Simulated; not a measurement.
# Hf8O16, PBE +U: a self-consistent calculation at fixed positions

Program: an electronic-structure code (development build), plane waves with its own PAW datasets. The cell is a crystal's, with a point defect. It was generated, and needn't be a real material.

## Input

Lengths are in Å, energies in eV and positions fractional. Keys for the starting density, mixing and convergence are left out.

```yaml
crystal:
  lattice:
    - [0.0, 5.12098326, 5.12098326]
    - [5.12098326, 0.0, 5.12098326]
    - [5.12098326, 5.12098326, 0.0]
  atoms:
    - { symbol: Hf, position: [0.005022934, 0.005022934, 0.005022934] }
    - { symbol: Hf, position: [0.005022934, 0.005022934, 0.484931199] }
    - { symbol: Hf, position: [0.005022934, 0.484931199, 0.005022934] }
    - { symbol: Hf, position: [0.0, 0.5, 0.5] }
    - { symbol: Hf, position: [0.484931199, 0.005022934, 0.005022934] }
    - { symbol: Hf, position: [0.5, 0.0, 0.5] }
    - { symbol: Hf, position: [0.5, 0.5, 0.0] }
    - { symbol: Hf, position: [0.5, 0.5, 0.5] }
    - { symbol: O, position: [0.125, 0.125, 0.125] }
    - { symbol: O, position: [0.125, 0.125, 0.625] }
    - { symbol: O, position: [0.125, 0.625, 0.125] }
    - { symbol: O, position: [0.125, 0.625, 0.625] }
    - { symbol: O, position: [0.625, 0.125, 0.125] }
    - { symbol: O, position: [0.625, 0.125, 0.625] }
    - { symbol: O, position: [0.625, 0.625, 0.125] }
    - { symbol: O, position: [0.625, 0.625, 0.625] }
    - { symbol: O, position: [0.375, 0.375, 0.375] }
    - { symbol: O, position: [0.375, 0.375, 0.875] }
    - { symbol: O, position: [0.375, 0.875, 0.375] }
    - { symbol: O, position: [0.375, 0.875, 0.875] }
    - { symbol: O, position: [0.875, 0.375, 0.375] }
    - { symbol: O, position: [0.875, 0.375, 0.875] }
    - { symbol: O, position: [0.875, 0.875, 0.375] }
    - { symbol: O, position: [0.875, 0.875, 0.875], spin: 1.0 }
kpoints:
  mp_grid: { grid: [3, 3, 3], shift: [0.0, 0.0, 0.0] }
magnetization:
  spin_polarized: true
scf:
  occupations: { method: gaussian, width: 0.028 }
hamiltonian:
  pseudopotentials: { kind: paw }
  xc: pbe
  hubbard:
    projectors: all-electron-ortho-atomic
    sites: [{ species: O, l: p, u_eff: 8.38 }]
basis:
  ecutwfc: 420
total_charge: 1
```

## Result

- Free energy: -134853.1053 eV per cell, -5618.8794 eV per atom (its zero depends on the PAW datasets)
- Energy extrapolated to zero smearing: -134853.1053 eV per cell
- Valence electrons: 303
- k-points at the start of the run: 14 (the crystal's symmetry wasn't imposed)
- Spin: collinear

Electrons near each atom are the smooth valence density's integral over a sphere (radii in Å: Hf 1.40, O 0.95). The spheres may overlap, only waves up to 11 Å⁻¹ are summed, and the values aren't ionic charges. The spin moments are the program's own, from other spheres that don't overlap.

| Atom | Electrons | Spin moment, μB |
|---|---|---|
| Hf 1 | 23.83 | 0.00 |
| Hf 2 | 23.83 | 0.00 |
| Hf 3 | 23.83 | 0.00 |
| Hf 4 | 23.80 | 0.00 |
| Hf 5 | 23.83 | 0.00 |
| Hf 6 | 23.80 | 0.00 |
| Hf 7 | 23.80 | 0.00 |
| Hf 8 | 23.80 | 0.00 |
| O 9 | 5.98 | 0.01 |
| O 10 | 5.89 | 0.00 |
| O 11 | 5.89 | 0.00 |
| O 12 | 5.88 | 0.07 |
| O 13 | 5.88 | 0.07 |
| O 14 | 5.89 | 0.00 |
| O 15 | 5.89 | 0.00 |
| O 16 | 5.90 | 0.00 |
| O 17 | 5.90 | 0.01 |
| O 18 | 5.91 | 0.00 |
| O 19 | 5.91 | 0.00 |
| O 20 | 5.91 | 0.00 |
| O 21 | 5.91 | 0.00 |
| O 22 | 5.91 | 0.00 |
| O 23 | 5.91 | 0.00 |
| O 24 | 5.60 | 0.80 |

Long-wave Fourier components of the smooth valence density, as its integral over the cell times exp(-iG·r), in electrons:

| h k l | d, Å | Re | Im |
|---|---|---|---|
| 0 0 1 | 5.913 | -0.15 | -4.38 |
| 0 1 0 | 5.913 | -0.15 | -4.38 |
| 1 0 0 | 5.913 | -0.15 | -4.38 |
| 1 1 1 | 5.913 | 0.15 | -4.38 |
| 0 1 1 | 5.121 | 0.00 | -5.57 |
| 1 0 1 | 5.121 | 0.00 | -5.71 |
| 1 1 0 | 5.121 | 0.00 | -5.71 |
| 1 2 1 | 3.621 | -0.05 | 0.00 |
| 2 1 1 | 3.621 | 0.11 | 0.00 |
| 0 1 -1 | 3.621 | -0.11 | 0.00 |
| 1 0 -1 | 3.621 | 0.05 | 0.00 |
| 1 1 2 | 3.621 | -0.05 | 0.00 |
| 1 -1 0 | 3.621 | 0.05 | 0.00 |
| 0 1 2 | 3.088 | -0.21 | -1.22 |

This state isn't known to be the ground state.
